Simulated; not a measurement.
# SrSn2Ag2, PBE: a self-consistent calculation at fixed positions

Program: an electronic-structure code (development build), plane waves with its own PAW datasets. The cell matches entry 7209363 of the Crystallography Open Database, at 1.021 times its volume per atom.

## Input

Lengths are in Å, energies in eV and positions fractional. Keys for the starting density, mixing and convergence are left out.

```yaml
crystal:
  lattice:
    - [0.0, 4.702648, 0.0]
    - [4.702648, 0.0, 0.0]
    - [2.351324, 2.351324, -5.906003]
  atoms:
    - { symbol: Sr, position: [0.0, 0.0, 0.0] }
    - { symbol: Sn, position: [0.381, 0.381, 0.238] }
    - { symbol: Sn, position: [0.619, 0.619, 0.762] }
    - { symbol: Ag, position: [0.75, 0.25, 0.5] }
    - { symbol: Ag, position: [0.25, 0.75, 0.5] }
kpoints:
  mp_grid: { grid: [4, 4, 3], shift: [0.5, 0.5, 0.0] }
magnetization:
  spin_polarized: false
scf:
  occupations: { method: fermi_dirac, width: 0.0164 }
  lower_state_search: "off"
hamiltonian:
  pseudopotentials: { kind: paw }
  xc: pbe
basis:
  ecutwfc: 420
```

## Result

- Free energy: -30775.5560 eV per cell, -6155.1112 eV per atom (its zero depends on the PAW datasets)
- Energy extrapolated to zero smearing: -30775.5541 eV per cell
- Valence electrons: 76
- k-points at the start of the run: 16
- Spin: not polarised

Electrons near each atom are the smooth valence density's integral over a sphere (radii in Å: Sr 1.40, Sn 1.40, Ag 1.40). The spheres may overlap, only waves up to 11 Å⁻¹ are summed, and the values aren't ionic charges.

| Atom | Electrons |
|---|---|
| Sr 1 | 7.98 |
| Sn 2 | 12.32 |
| Sn 3 | 12.32 |
| Ag 4 | 18.07 |
| Ag 5 | 18.07 |

Long-wave Fourier components of the smooth valence density, as its integral over the cell times exp(-iG·r), in electrons:

| h k l | d, Å | Re | Im |
|---|---|---|---|
| 0 0 1 | 5.906 | -24.3 | 0.00 |
| 0 1 0 | 4.369 | -8.97 | 0.00 |
| 0 1 1 | 4.369 | -8.97 | 0.00 |
| 1 0 0 | 4.369 | -8.97 | 0.00 |
| 1 0 1 | 4.369 | -8.97 | 0.00 |
| 1 1 1 | 3.325 | -4.27 | 0.00 |
| 1 -1 0 | 3.325 | -4.27 | 0.00 |
| 0 1 2 | 3.019 | 14.8 | 0.00 |
| 0 1 -1 | 3.019 | 14.8 | 0.00 |
| 1 0 2 | 3.019 | 14.8 | 0.00 |
| 1 0 -1 | 3.019 | 14.8 | 0.00 |
| 0 0 2 | 2.953 | 13.5 | 0.00 |
| 1 1 0 | 2.898 | 30.2 | 0.00 |
| 1 1 2 | 2.898 | 30.1 | 0.00 |

This state isn't known to be the ground state.
